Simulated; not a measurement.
# Mg7S8, PBE: a self-consistent calculation at fixed positions

Program: an electronic-structure code (development build), plane waves with its own PAW datasets. The cell is a crystal's, with a point defect. It was generated, and needn't be a real material.

## Input

Lengths are in Å, energies in eV and positions fractional. Keys for the starting density, mixing and convergence are left out.

```yaml
crystal:
  lattice:
    - [0.0, 5.23184699, 5.23184699]
    - [5.23184699, 0.0, 5.23184699]
    - [5.23184699, 5.23184699, 0.0]
  atoms:
    - { symbol: Mg, position: [0.0, 0.0, 0.5] }
    - { symbol: Mg, position: [0.0, 0.5, 0.0] }
    - { symbol: Mg, position: [0.0, 0.5, 0.5] }
    - { symbol: Mg, position: [0.5, 0.0, 0.0] }
    - { symbol: Mg, position: [0.5, 0.0, 0.5] }
    - { symbol: Mg, position: [0.5, 0.5, 0.0] }
    - { symbol: Mg, position: [0.5, 0.5, 0.5] }
    - { symbol: S, position: [0.25, 0.25, 0.25] }
    - { symbol: S, position: [0.246987854, 0.246987854, 0.753012146], spin: 0.3333 }
    - { symbol: S, position: [0.246987854, 0.753012146, 0.246987854], spin: 0.3333 }
    - { symbol: S, position: [0.246987854, 0.753012146, 0.753012146], spin: 0.3333 }
    - { symbol: S, position: [0.753012146, 0.246987854, 0.246987854], spin: 0.3333 }
    - { symbol: S, position: [0.753012146, 0.246987854, 0.753012146], spin: 0.3333 }
    - { symbol: S, position: [0.753012146, 0.753012146, 0.246987854], spin: 0.3333 }
    - { symbol: S, position: [0.75, 0.75, 0.75] }
kpoints:
  mp_grid: { grid: [3, 3, 3], shift: [0.0, 0.0, 0.0] }
magnetization:
  spin_polarized: true
scf:
  occupations: { method: fermi_dirac }
hamiltonian:
  pseudopotentials: { kind: paw }
  xc: pbe
basis:
  ecutwfc: 420
```

## Result

- Free energy: -20700.9940 eV per cell, -1380.0663 eV per atom (its zero depends on the PAW datasets)
- Energy extrapolated to zero smearing: -20700.8509 eV per cell
- Valence electrons: 118
- k-points at the start of the run: 4
- Spin: collinear, with every site's spin moment under 0.01 μB

Electrons near each atom are the smooth valence density's integral over a sphere (radii in Å: Mg 1.40, S 1.32). The spheres may overlap, only waves up to 11 Å⁻¹ are summed, and the values aren't ionic charges.

| Atom | Electrons |
|---|---|
| Mg 1 | 8.94 |
| Mg 2 | 8.94 |
| Mg 3 | 8.94 |
| Mg 4 | 8.94 |
| Mg 5 | 8.94 |
| Mg 6 | 8.94 |
| Mg 7 | 8.95 |
| S 8 | 5.43 |
| S 9 | 5.31 |
| S 10 | 5.31 |
| S 11 | 5.31 |
| S 12 | 5.31 |
| S 13 | 5.31 |
| S 14 | 5.31 |
| S 15 | 5.43 |

Long-wave Fourier components of the smooth valence density, as its integral over the cell times exp(-iG·r), in electrons:

| h k l | d, Å | Re | Im |
|---|---|---|---|
| 0 0 1 | 6.041 | -8.26 | 0.00 |
| 0 1 0 | 6.041 | -8.26 | 0.00 |
| 1 0 0 | 6.041 | -8.26 | 0.00 |
| 1 1 1 | 6.041 | -8.26 | 0.00 |
| 0 1 1 | 5.232 | -8.45 | 0.00 |
| 1 0 1 | 5.232 | -8.45 | 0.00 |
| 1 1 0 | 5.232 | -8.45 | 0.00 |
| 0 1 -1 | 3.700 | -7.56 | 0.00 |
| 1 0 -1 | 3.700 | -7.56 | 0.00 |
| 1 1 2 | 3.700 | -7.56 | 0.00 |
| 1 2 1 | 3.700 | -7.56 | 0.00 |
| 1 -1 0 | 3.700 | -7.56 | 0.00 |
| 2 1 1 | 3.700 | -7.56 | 0.00 |
| 0 1 2 | 3.155 | -7.28 | 0.00 |

This state isn't known to be the ground state.
